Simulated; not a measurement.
# Rb2TeBr6, PBEsol: a self-consistent calculation at fixed positions

Program: an electronic-structure code (development build), plane waves with its own PAW datasets. The cell is a known structure type with other elements put in, at an estimated volume. It was generated, and needn't be a real material.

## Input

Lengths are in Å, energies in eV and positions fractional. Keys for the starting density, mixing and convergence are left out.

```yaml
crystal:
  lattice:
    - [0.0, 5.502556, 5.502556]
    - [5.502556, 0.0, 5.502556]
    - [5.502556, 5.502556, 0.0]
  atoms:
    - { symbol: Rb, position: [0.25, 0.25, 0.25] }
    - { symbol: Rb, position: [0.75, 0.75, 0.75] }
    - { symbol: Te, position: [0.0, 0.0, 0.0] }
    - { symbol: Br, position: [0.76, 0.24, 0.24] }
    - { symbol: Br, position: [0.24, 0.76, 0.24] }
    - { symbol: Br, position: [0.24, 0.76, 0.76] }
    - { symbol: Br, position: [0.76, 0.24, 0.76] }
    - { symbol: Br, position: [0.24, 0.24, 0.76] }
    - { symbol: Br, position: [0.76, 0.76, 0.24] }
kpoints:
  mp_grid: { grid: [3, 3, 3], shift: [0.0, 0.0, 0.0] }
magnetization:
  spin_polarized: false
scf:
  occupations: { method: fermi_dirac }
  lower_state_search: "off"
hamiltonian:
  pseudopotentials: { kind: paw }
  xc: pbesol
basis:
  ecutwfc: 420
```

## Result

- Free energy: -29763.5639 eV per cell, -3307.0627 eV per atom (its zero depends on the PAW datasets)
- Energy extrapolated to zero smearing: -29763.5639 eV per cell
- Valence electrons: 76
- k-points at the start of the run: 4
- Spin: not polarised

Electrons near each atom are the smooth valence density's integral over a sphere (radii in Å: Rb 1.40, Te 1.40, Br 1.40). The spheres may overlap, only waves up to 11 Å⁻¹ are summed, and the values aren't ionic charges.

| Atom | Electrons |
|---|---|
| Rb 1 | 7.42 |
| Rb 2 | 7.42 |
| Te 3 | 13.95 |
| Br 4 | 6.06 |
| Br 5 | 6.06 |
| Br 6 | 6.06 |
| Br 7 | 6.06 |
| Br 8 | 6.06 |
| Br 9 | 6.06 |

Long-wave Fourier components of the smooth valence density, as its integral over the cell times exp(-iG·r), in electrons:

| h k l | d, Å | Re | Im |
|---|---|---|---|
| 0 0 1 | 6.354 | 15.9 | 0.00 |
| 0 1 0 | 6.354 | 15.9 | 0.00 |
| 1 0 0 | 6.354 | 15.9 | 0.00 |
| 1 1 1 | 6.354 | 15.9 | 0.00 |
| 0 1 1 | 5.503 | 10.4 | 0.00 |
| 1 0 1 | 5.503 | 10.4 | 0.00 |
| 1 1 0 | 5.503 | 10.4 | 0.00 |
| 1 2 1 | 3.891 | 13.6 | 0.00 |
| 2 1 1 | 3.891 | 13.6 | 0.00 |
| 0 1 -1 | 3.891 | 13.6 | 0.00 |
| 1 0 -1 | 3.891 | 13.6 | 0.00 |
| 1 1 2 | 3.891 | 13.6 | 0.00 |
| 1 -1 0 | 3.891 | 13.6 | 0.00 |
| 1 1 -1 | 3.318 | 9.53 | 0.00 |

This state isn't known to be the ground state.
